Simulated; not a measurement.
# Hg3Ge2N8K2, PBE: a self-consistent calculation at fixed positions

Program: an electronic-structure code (development build), plane waves with its own PAW datasets. The cell is a known structure type with other elements put in, at an estimated volume. It was generated, and needn't be a real material.

## Input

Lengths are in Å, energies in eV and positions fractional. Keys for the starting density, mixing and convergence are left out.

```yaml
crystal:
  lattice:
    - [4.332413, 3.775216, 0.0]
    - [4.332413, -3.775216, 0.0]
    - [0.705528, 0.0, -8.698574]
  atoms:
    - { symbol: Hg, position: [0.63938, 0.36062, 0.5] }
    - { symbol: Hg, position: [0.15704, 0.84296, 0.5] }
    - { symbol: Hg, position: [0.47977, 0.52023, 0.0] }
    - { symbol: Ge, position: [0.10308, 0.42846, 0.27003] }
    - { symbol: Ge, position: [0.57154, 0.89692, 0.72997] }
    - { symbol: "N", position: [0.226, 0.2706, 0.4598] }
    - { symbol: "N", position: [0.7294, 0.774, 0.5402] }
    - { symbol: "N", position: [0.248, 0.2766, 0.0777] }
    - { symbol: "N", position: [0.7234, 0.752, 0.9223] }
    - { symbol: "N", position: [0.7606, 0.3964, 0.2591] }
    - { symbol: "N", position: [0.6036, 0.2394, 0.7409] }
    - { symbol: "N", position: [0.1622, 0.7646, 0.2555] }
    - { symbol: "N", position: [0.2354, 0.8378, 0.7445] }
    - { symbol: K, position: [0.6326, 0.936, 0.2286] }
    - { symbol: K, position: [0.064, 0.3674, 0.7714] }
kpoints:
  mp_grid: { grid: [3, 3, 2], shift: [0.0, 0.0, 0.5] }
magnetization:
  spin_polarized: false
scf:
  occupations: { method: fermi_dirac }
  lower_state_search: "off"
hamiltonian:
  pseudopotentials: { kind: paw }
  xc: pbe
basis:
  ecutwfc: 420
```

## Result

- Free energy: -56159.5429 eV per cell, -3743.9695 eV per atom (its zero depends on the PAW datasets)
- Energy extrapolated to zero smearing: -56159.2298 eV per cell
- Valence electrons: 146
- k-points at the start of the run: 6
- Spin: not polarised

Electrons near each atom are the smooth valence density's integral over a sphere (radii in Å: Hg 1.40, Ge 1.40, N 1.02, K 1.40). The spheres may overlap, only waves up to 11 Å⁻¹ are summed, and the values aren't ionic charges.

| Atom | Electrons |
|---|---|
| Hg 1 | 18.56 |
| Hg 2 | 18.53 |
| Hg 3 | 18.65 |
| Ge 4 | 13.39 |
| Ge 5 | 13.39 |
| N 6 | 4.47 |
| N 7 | 4.47 |
| N 8 | 4.53 |
| N 9 | 4.53 |
| N 10 | 4.53 |
| N 11 | 4.53 |
| N 12 | 4.49 |
| N 13 | 4.49 |
| K 14 | 7.85 |
| K 15 | 7.85 |

Long-wave Fourier components of the smooth valence density, as its integral over the cell times exp(-iG·r), in electrons:

| h k l | d, Å | Re | Im |
|---|---|---|---|
| 0 0 1 | 8.699 | -21.4 | 0.00 |
| 0 1 0 | 5.684 | -19.1 | 4.00 |
| 1 0 0 | 5.684 | -19.1 | -4.00 |
| 0 1 1 | 4.879 | -23.1 | 15.7 |
| 1 0 1 | 4.879 | -23.1 | -15.7 |
| 0 1 -1 | 4.647 | -6.58 | -14.3 |
| 1 0 -1 | 4.647 | -6.58 | 14.3 |
| 0 0 2 | 4.349 | 7.77 | 0.00 |
| 1 1 0 | 4.318 | 8.36 | 0.00 |
| 1 1 1 | 3.999 | -6.71 | 0.00 |
| 1 -1 0 | 3.775 | -4.03 | -0.84 |
| 1 1 -1 | 3.749 | -19.5 | 0.00 |
| 0 1 2 | 3.546 | -13.7 | -5.16 |
| 1 0 2 | 3.546 | -13.7 | 5.16 |

This state isn't known to be the ground state.
